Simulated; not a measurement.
# Os4Sc2, PBE with spin-orbit coupling: a self-consistent calculation at fixed positions

Program: an electronic-structure code (development build), plane waves with its own PAW datasets. The cell is a known structure type with other elements put in, at an estimated volume. It was generated, and needn't be a real material.

## Input

Lengths are in Å, energies in eV and positions fractional. Keys for the starting density, mixing and convergence are left out.

```yaml
crystal:
  lattice:
    - [0.0, 3.639419, 3.639419]
    - [3.639419, 0.0, 3.639419]
    - [3.639419, 3.639419, 0.0]
  atoms:
    - { symbol: Os, position: [0.625, 0.625, 0.625], spin: 2, spin_axis: [0.70711, 0.70711, 0.0] }
    - { symbol: Os, position: [0.125, 0.625, 0.625], spin: 2, spin_axis: [0.70711, 0.70711, 0.0] }
    - { symbol: Os, position: [0.625, 0.625, 0.125], spin: 2, spin_axis: [0.70711, 0.70711, 0.0] }
    - { symbol: Os, position: [0.625, 0.125, 0.625], spin: 2, spin_axis: [0.70711, 0.70711, 0.0] }
    - { symbol: Sc, position: [0.0, 0.0, 0.0] }
    - { symbol: Sc, position: [0.25, 0.25, 0.25] }
kpoints:
  mp_grid: { grid: [4, 4, 4], shift: [0.0, 0.0, 0.0] }
magnetization:
  noncollinear: true
  spin_orbit: true
scf:
  occupations: { method: fermi_dirac, width: 0.0169 }
hamiltonian:
  pseudopotentials: { kind: paw_fr }
  xc: pbe
basis:
  ecutwfc: 420
```

## Result

- Free energy: -49928.8505 eV per cell, -8321.4751 eV per atom (its zero depends on the PAW datasets)
- Energy extrapolated to zero smearing: -49928.8434 eV per cell
- Valence electrons: 86
- k-points at the start of the run: 18
- Spin: spinor wavefunctions, with every site's spin moment under 0.01 μB

Electrons near each atom are the smooth valence density's integral over a sphere (radii in Å: Os 1.40, Sc 1.40). The spheres may overlap, only waves up to 11 Å⁻¹ are summed, and the values aren't ionic charges.

| Atom | Electrons |
|---|---|
| Os 1 | 15.22 |
| Os 2 | 15.22 |
| Os 3 | 15.22 |
| Os 4 | 15.22 |
| Sc 5 | 9.68 |
| Sc 6 | 9.68 |

Long-wave Fourier components of the smooth valence density, as the integral over the cell of the density times exp(-iG·r), in electrons:

| h k l | d, Å | Re | Im |
|---|---|---|---|
| 0 0 1 | 4.202 | -8.66 | 8.66 |
| 0 1 0 | 4.202 | -8.66 | 8.66 |
| 1 0 0 | 4.202 | -8.66 | 8.66 |
| 1 1 1 | 4.202 | -8.66 | -8.66 |
| 0 1 -1 | 2.574 | 10.8 | 0.00 |
| 1 0 -1 | 2.574 | 10.8 | 0.00 |
| 1 1 2 | 2.574 | 10.8 | 0.00 |
| 1 2 1 | 2.574 | 10.8 | 0.00 |
| 1 -1 0 | 2.574 | 10.8 | 0.00 |
| 2 1 1 | 2.574 | 10.8 | 0.00 |
| 0 1 2 | 2.195 | 13.0 | 13.0 |
| 0 2 1 | 2.195 | 13.0 | 13.0 |
| 1 0 2 | 2.195 | 13.0 | 13.0 |
| 1 1 -1 | 2.195 | 13.0 | -13.0 |

This state isn't known to be the ground state.
